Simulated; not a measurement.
# ZrCd4In8, PBE: a self-consistent calculation at fixed positions

Program: an electronic-structure code (development build), plane waves with its own PAW datasets. The cell is a known structure type with other elements put in, at an estimated volume. It was generated, and needn't be a real material.

## Input

Lengths are in Å, energies in eV and positions fractional. Keys for the starting density, mixing and convergence are left out.

```yaml
crystal:
  lattice:
    - [0.0, 0.0, 5.780887]
    - [4.923839, -4.923839, 2.890443]
    - [4.923839, 4.923839, -2.890443]
  atoms:
    - { symbol: Zr, position: [0.0, 0.0, 0.0] }
    - { symbol: Cd, position: [0.5, 0.0, 0.5] }
    - { symbol: Cd, position: [0.5, 0.5, 0.0] }
    - { symbol: Cd, position: [0.0, 0.0, 0.5] }
    - { symbol: Cd, position: [0.0, 0.5, 0.0] }
    - { symbol: In, position: [0.0, 0.34717, 0.34717] }
    - { symbol: In, position: [0.34717, 0.65283, 0.34717] }
    - { symbol: In, position: [0.0, 0.65283, 0.65283] }
    - { symbol: In, position: [0.65283, 0.34717, 0.65283] }
    - { symbol: In, position: [0.5, 0.78803, 0.78803] }
    - { symbol: In, position: [0.28803, 0.21197, 0.78803] }
    - { symbol: In, position: [0.5, 0.21197, 0.21197] }
    - { symbol: In, position: [0.71197, 0.78803, 0.21197] }
kpoints:
  mp_grid: { grid: [4, 3, 3], shift: [0.0, 0.5, 0.5] }
magnetization:
  spin_polarized: false
scf:
  occupations: { method: cold, width: 0.0148 }
  lower_state_search: "off"
hamiltonian:
  pseudopotentials: { kind: paw }
  xc: pbe
basis:
  ecutwfc: 420
```

## Result

- Free energy: -81980.2646 eV per cell, -6306.1742 eV per atom (its zero depends on the PAW datasets)
- Energy extrapolated to zero smearing: -81980.2642 eV per cell
- Valence electrons: 196
- k-points at the start of the run: 14
- Spin: not polarised

Electrons near each atom are the smooth valence density's integral over a sphere (radii in Å: Zr 1.40, Cd 1.40, In 1.40). The spheres may overlap, only waves up to 11 Å⁻¹ are summed, and the values aren't ionic charges.

| Atom | Electrons |
|---|---|
| Zr 1 | 9.77 |
| Cd 2 | 18.93 |
| Cd 3 | 18.93 |
| Cd 4 | 18.93 |
| Cd 5 | 18.93 |
| In 6 | 11.51 |
| In 7 | 11.51 |
| In 8 | 11.51 |
| In 9 | 11.51 |
| In 10 | 11.59 |
| In 11 | 11.60 |
| In 12 | 11.59 |
| In 13 | 11.60 |

Long-wave Fourier components of the smooth valence density, as its integral over the cell times exp(-iG·r), in electrons:

| h k l | d, Å | Re | Im |
|---|---|---|---|
| 0 0 1 | 6.963 | -5.27 | 0.00 |
| 0 1 0 | 6.963 | -5.27 | 0.00 |
| 1 0 0 | 4.985 | -7.91 | 0.00 |
| 1 1 0 | 4.985 | -7.93 | 0.00 |
| 1 1 -1 | 4.985 | -7.93 | 0.00 |
| 1 0 -1 | 4.985 | -7.93 | 0.00 |
| 0 1 -1 | 4.924 | -43.1 | 0.00 |
| 0 1 1 | 4.924 | -43.1 | 0.00 |
| 1 0 1 | 3.503 | 2.30 | 0.00 |
| 1 -1 0 | 3.503 | 2.30 | 0.00 |
| 1 0 -2 | 3.503 | 2.30 | 0.00 |
| 1 1 1 | 3.503 | 2.28 | 0.00 |
| 1 2 0 | 3.503 | 2.30 | 0.00 |
| 1 -1 -1 | 3.503 | 2.28 | 0.00 |

This state isn't known to be the ground state.
